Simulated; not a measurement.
# Ho2Pt2, r2SCAN: a self-consistent calculation at fixed positions

Program: an electronic-structure code (development build), plane waves with its own PAW datasets. The cell is a known structure type with other elements put in, at an estimated volume. It was generated, and needn't be a real material.

## Input

Lengths are in Å, energies in eV and positions fractional. Keys for the starting density, mixing and convergence are left out.

```yaml
crystal:
  lattice:
    - [3.75145322, 0.0, 0.0]
    - [1.87572661, -5.25213246, 0.0]
    - [0.0, 0.0, -4.43034349]
  atoms:
    - { symbol: Ho, position: [0.131, 0.738, 0.75], spin: 4.0 }
    - { symbol: Ho, position: [0.869, 0.262, 0.25], spin: -4.0 }
    - { symbol: Pt, position: [0.416, 0.168, 0.75] }
    - { symbol: Pt, position: [0.584, 0.832, 0.25] }
kpoints:
  mp_grid: { grid: [5, 4, 4], shift: [0.5, 0.5, 0.0] }
magnetization:
  spin_polarized: true
scf:
  occupations: { method: fermi_dirac }
hamiltonian:
  pseudopotentials: { kind: paw }
  xc: r2scan
basis:
  ecutwfc: 500
```

## Result

- Free energy: -47742.8685 eV per cell, -11935.7171 eV per atom (its zero depends on the PAW datasets)
- Energy extrapolated to zero smearing: -47742.8166 eV per cell
- Valence electrons: 78
- k-points at the start of the run: 40 (the crystal's symmetry wasn't imposed)
- Spin: collinear
- Total spin moment of the cell: about 0.0 μB

Electrons near each atom are the smooth valence density's integral over a sphere (radii in Å: Ho 1.40, Pt 1.40). The spheres may overlap, only waves up to 11 Å⁻¹ are summed, and the values aren't ionic charges. The spin moments are the program's own, from other spheres that don't overlap.

| Atom | Electrons | Spin moment, μB |
|---|---|---|
| Ho 1 | 18.83 | 3.95 |
| Ho 2 | 18.83 | -3.95 |
| Pt 3 | 17.14 | -0.01 |
| Pt 4 | 17.14 | 0.01 |

Long-wave Fourier components of the smooth valence density, as the integral over the cell of the density times exp(-iG·r), in electrons:

| h k l | d, Å | Re | Im |
|---|---|---|---|
| 0 1 0 | 5.252 | 12.3 | 0.00 |
| 1 0 0 | 3.533 | -1.35 | 0.00 |
| 1 1 0 | 3.533 | -1.36 | 0.00 |
| 0 1 1 | 3.386 | -7.79 | 0.00 |
| 0 1 -1 | 3.386 | 7.79 | 0.00 |
| 1 0 1 | 2.762 | 28.6 | 0.00 |
| 1 0 -1 | 2.762 | -28.6 | 0.00 |
| 1 1 1 | 2.762 | -28.6 | 0.00 |
| 1 1 -1 | 2.762 | 28.6 | 0.00 |
| 0 2 0 | 2.626 | -33.9 | 0.00 |
| 1 2 0 | 2.560 | -18.3 | 0.00 |
| 1 -1 0 | 2.560 | -18.3 | 0.00 |
| 0 2 1 | 2.259 | 16.4 | 0.00 |
| 0 2 -1 | 2.259 | -16.4 | 0.00 |

This state isn't known to be the ground state. An open f shell has many self-consistent states, and a run often ends in a higher one.
